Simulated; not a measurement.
# FeKS2O8, PBE: a self-consistent calculation at fixed positions

Program: an electronic-structure code (development build), plane waves with its own PAW datasets. The cell is disordered. It was generated, and needn't be a real material.

## Input

Lengths are in Å, energies in eV and positions fractional. Keys for the starting density, mixing and convergence are left out.

```yaml
crystal:
  lattice:
    - [4.783748, -1.481456, -0.371725]
    - [3.686887, 5.106155, -0.399048]
    - [-0.59078, 0.788987, 5.837554]
  atoms:
    - { symbol: Fe, position: [0.113256, 0.806202, 0.678427] }
    - { symbol: K, position: [0.806045, 0.459787, 0.828291] }
    - { symbol: S, position: [0.203019, 0.125837, 0.269642] }
    - { symbol: S, position: [0.740431, 0.142452, 0.401463] }
    - { symbol: O, position: [0.331902, 0.406793, 0.451212] }
    - { symbol: O, position: [0.296423, 0.048819, 0.911907] }
    - { symbol: O, position: [0.430282, 0.281567, 0.002961] }
    - { symbol: O, position: [0.420242, 0.773338, 0.089429] }
    - { symbol: O, position: [0.416007, 0.720632, 0.410285] }
    - { symbol: O, position: [0.837077, 0.604407, 0.363919] }
    - { symbol: O, position: [0.538983, 0.473381, 0.225986] }
    - { symbol: O, position: [0.024874, 0.759411, 0.192446] }
kpoints:
  mp_grid: { grid: [4, 3, 3], shift: [0.0, 0.0, 0.5] }
magnetization:
  spin_polarized: false
scf:
  occupations: { method: fermi_dirac }
  lower_state_search: "off"
hamiltonian:
  pseudopotentials: { kind: paw }
  xc: pbe
basis:
  ecutwfc: 420
```

## Result

- Free energy: -12326.8304 eV per cell, -1027.2359 eV per atom (its zero depends on the PAW datasets)
- Energy extrapolated to zero smearing: -12326.5746 eV per cell
- Valence electrons: 85
- k-points at the start of the run: 19
- Spin: not polarised

Electrons near each atom are the smooth valence density's integral over a sphere (radii in Å: Fe 1.40, K 1.40, S 1.32, O 0.95). The spheres may overlap, only waves up to 11 Å⁻¹ are summed, and the values aren't ionic charges.

| Atom | Electrons |
|---|---|
| Fe 1 | 14.82 |
| K 2 | 7.84 |
| S 3 | 4.79 |
| S 4 | 4.93 |
| O 5 | 5.27 |
| O 6 | 5.30 |
| O 7 | 5.29 |
| O 8 | 5.25 |
| O 9 | 5.26 |
| O 10 | 5.22 |
| O 11 | 5.27 |
| O 12 | 5.20 |

Long-wave Fourier components of the smooth valence density, as its integral over the cell times exp(-iG·r), in electrons:

| h k l | d, Å | Re | Im |
|---|---|---|---|
| 0 1 0 | 5.963 | -6.01 | 13.2 |
| 0 0 1 | 5.782 | -2.97 | -7.38 |
| 1 0 0 | 4.642 | -1.52 | -14.3 |
| 1 1 0 | 4.433 | 14.0 | -0.84 |
| 0 1 1 | 4.278 | 0.80 | -1.18 |
| 1 0 -1 | 4.072 | -10.8 | -13.4 |
| 0 1 -1 | 4.035 | 5.70 | -13.5 |
| 1 1 -1 | 3.829 | -7.63 | -11.7 |
| 1 0 1 | 3.291 | -3.21 | 10.9 |
| 1 1 1 | 3.272 | -6.36 | -4.06 |
| 1 -1 0 | 3.192 | -0.37 | -23.8 |
| 1 -1 -1 | 3.034 | -11.1 | 3.05 |
| 1 2 0 | 2.993 | 3.93 | 12.9 |
| 0 2 0 | 2.982 | -10.6 | 5.72 |

This state isn't known to be the ground state.
